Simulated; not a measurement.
# Fe2Mn4O8, PBE +U: a self-consistent calculation at fixed positions

Program: an electronic-structure code (development build), plane waves with its own PAW datasets. The cell is a known structure type with other elements put in, at an estimated volume. It was generated, and needn't be a real material.

## Input

Lengths are in Å, energies in eV and positions fractional. Keys for the starting density, mixing and convergence are left out.

```yaml
crystal:
  lattice:
    - [0.0, 4.1251693, 4.1251693]
    - [4.1251693, 0.0, 4.1251693]
    - [4.1251693, 4.1251693, 0.0]
  atoms:
    - { symbol: Fe, position: [0.125, 0.125, 0.125], spin: 4.0 }
    - { symbol: Fe, position: [0.875, 0.875, 0.875], spin: 4.0 }
    - { symbol: Mn, position: [0.5, 0.5, 0.5], spin: -4.5 }
    - { symbol: Mn, position: [0.0, 0.5, 0.5], spin: -4.5 }
    - { symbol: Mn, position: [0.5, 0.5, 0.0], spin: -4.5 }
    - { symbol: Mn, position: [0.5, 0.0, 0.5], spin: -4.5 }
    - { symbol: O, position: [0.2618, 0.2618, 0.2618], spin: 0.0 }
    - { symbol: O, position: [0.2854, 0.7382, 0.7382], spin: 0.0 }
    - { symbol: O, position: [0.2618, 0.2618, 0.7146], spin: 0.0 }
    - { symbol: O, position: [0.7382, 0.2854, 0.7382], spin: 0.0 }
    - { symbol: O, position: [0.7146, 0.2618, 0.2618], spin: 0.0 }
    - { symbol: O, position: [0.7382, 0.7382, 0.7382], spin: 0.0 }
    - { symbol: O, position: [0.2618, 0.7146, 0.2618], spin: 0.0 }
    - { symbol: O, position: [0.7382, 0.7382, 0.2854], spin: 0.0 }
kpoints:
  mp_grid: { grid: [4, 4, 4], shift: [0.0, 0.0, 0.0] }
magnetization:
  spin_polarized: true
scf:
  occupations: { method: cold, width: 0.1189 }
hamiltonian:
  pseudopotentials: { kind: paw }
  xc: pbe
  hubbard:
    projectors: all-electron-ortho-atomic
    sites: [{ species: Fe, l: d, u_eff: 3.24 }]
basis:
  ecutwfc: 420
```

## Result

- Free energy: -29093.4589 eV per cell, -2078.1042 eV per atom (its zero depends on the PAW datasets)
- Energy extrapolated to zero smearing: -29093.4572 eV per cell
- Valence electrons: 140
- k-points at the start of the run: 36 (the crystal's symmetry wasn't imposed)
- Spin: collinear
- Total spin moment of the cell: about -0.2 μB

Electrons near each atom are the smooth valence density's integral over a sphere (radii in Å: Fe 1.40, Mn 1.40, O 0.95). The spheres may overlap, only waves up to 11 Å⁻¹ are summed, and the values aren't ionic charges. The spin moments are the program's own, from other spheres that don't overlap.

| Atom | Electrons | Spin moment, μB |
|---|---|---|
| Fe 1 | 15.84 | 3.18 |
| Fe 2 | 15.84 | 3.18 |
| Mn 3 | 15.42 | -1.70 |
| Mn 4 | 15.42 | -1.70 |
| Mn 5 | 15.42 | -1.70 |
| Mn 6 | 15.42 | -1.70 |
| O 7 | 5.75 | 0.02 |
| O 8 | 5.75 | 0.02 |
| O 9 | 5.75 | 0.02 |
| O 10 | 5.75 | 0.02 |
| O 11 | 5.75 | 0.02 |
| O 12 | 5.75 | 0.02 |
| O 13 | 5.75 | 0.02 |
| O 14 | 5.75 | 0.02 |

Long-wave Fourier components of the smooth valence density, as its integral over the cell times exp(-iG·r), in electrons:

| h k l | d, Å | Re | Im |
|---|---|---|---|
| 0 0 1 | 4.763 | -10.8 | 0.00 |
| 0 1 0 | 4.763 | -10.8 | 0.00 |
| 1 0 0 | 4.763 | -10.8 | 0.00 |
| 1 1 1 | 4.763 | 10.8 | 0.00 |
| 0 1 1 | 4.125 | 0.00 | -0.06 |
| 1 0 1 | 4.125 | 0.00 | 0.06 |
| 1 2 1 | 2.917 | -23.0 | 0.00 |
| 2 1 1 | 2.917 | -23.0 | 0.00 |
| 0 1 -1 | 2.917 | 23.0 | 0.00 |
| 1 0 -1 | 2.917 | 23.0 | 0.00 |
| 1 1 2 | 2.917 | -23.1 | 0.00 |
| 1 -1 0 | 2.917 | 23.1 | 0.00 |
| 0 1 2 | 2.488 | -31.4 | -0.10 |
| 0 2 1 | 2.488 | -31.4 | -0.10 |

This state isn't known to be the ground state.
